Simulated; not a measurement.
# Y2Pb6, a composed functional: a self-consistent calculation at fixed positions

Program: an electronic-structure code (development build), plane waves with its own PAW datasets. The cell is strained, with displaced atoms. It was generated, and needn't be a real material.

## Input

Lengths are in Å, energies in eV and positions fractional. Keys for the starting density, mixing and convergence are left out.

```yaml
crystal:
  lattice:
    - [9.677056, 0.266695, 0.119093]
    - [0.133347, 4.907127, 0.041005]
    - [0.059547, 0.041005, 4.722096]
  atoms:
    - { symbol: "Y", position: [0.012251, 0.038413, 0.017631] }
    - { symbol: "Y", position: [0.510791, 0.970711, 0.026568] }
    - { symbol: Pb, position: [0.979809, 0.457947, 0.50624] }
    - { symbol: Pb, position: [0.476285, 0.469596, 0.517536] }
    - { symbol: Pb, position: [0.251145, 0.946847, 0.576204] }
    - { symbol: Pb, position: [0.766844, 0.000172, 0.46697] }
    - { symbol: Pb, position: [0.268122, 0.479919, 0.955597] }
    - { symbol: Pb, position: [0.727785, 0.497325, 0.067015] }
kpoints:
  mp_grid: { grid: [2, 4, 4], shift: [0.0, 0.0, 0.0] }
magnetization:
  spin_polarized: false
scf:
  occupations: { method: fermi_dirac }
  lower_state_search: "off"
hamiltonian:
  pseudopotentials: { kind: paw }
  xc: { exchange: r2scan, correlation: pbe }
basis:
  ecutwfc: 500
```

## Result

- Free energy: -79234.0508 eV per cell, -9904.2564 eV per atom (its zero depends on the PAW datasets)
- Energy extrapolated to zero smearing: -79233.9791 eV per cell
- Valence electrons: 106
- k-points at the start of the run: 20
- Spin: not polarised

Electrons near each atom are the smooth valence density's integral over a sphere (radii in Å: Y 1.40, Pb 1.40). The spheres may overlap, only waves up to 11 Å⁻¹ are summed, and the values aren't ionic charges.

| Atom | Electrons |
|---|---|
| Y 1 | 8.80 |
| Y 2 | 8.79 |
| Pb 3 | 12.10 |
| Pb 4 | 12.14 |
| Pb 5 | 12.15 |
| Pb 6 | 12.12 |
| Pb 7 | 12.16 |
| Pb 8 | 12.11 |

Long-wave Fourier components of the smooth valence density, as its integral over the cell times exp(-iG·r), in electrons:

| h k l | d, Å | Re | Im |
|---|---|---|---|
| 1 0 0 | 9.664 | -1.97 | -0.48 |
| 0 1 0 | 4.901 | -6.10 | -3.35 |
| 2 0 0 | 4.832 | -5.84 | 5.40 |
| 0 0 1 | 4.721 | -5.80 | 0.72 |
| 1 1 0 | 4.470 | 5.67 | -3.11 |
| 1 0 1 | 4.283 | 10.2 | -1.51 |
| 1 -1 0 | 4.278 | 1.51 | 4.31 |
| 1 0 -1 | 4.202 | -16.7 | -0.93 |
| 2 1 0 | 3.538 | -3.42 | -9.79 |
| 0 1 1 | 3.428 | -4.26 | 0.07 |
| 2 0 1 | 3.418 | -6.26 | -10.0 |
| 0 1 -1 | 3.373 | -2.75 | -0.46 |
| 2 -1 0 | 3.351 | -5.69 | 1.80 |
| 2 0 -1 | 3.337 | -2.79 | -6.74 |

This state isn't known to be the ground state.
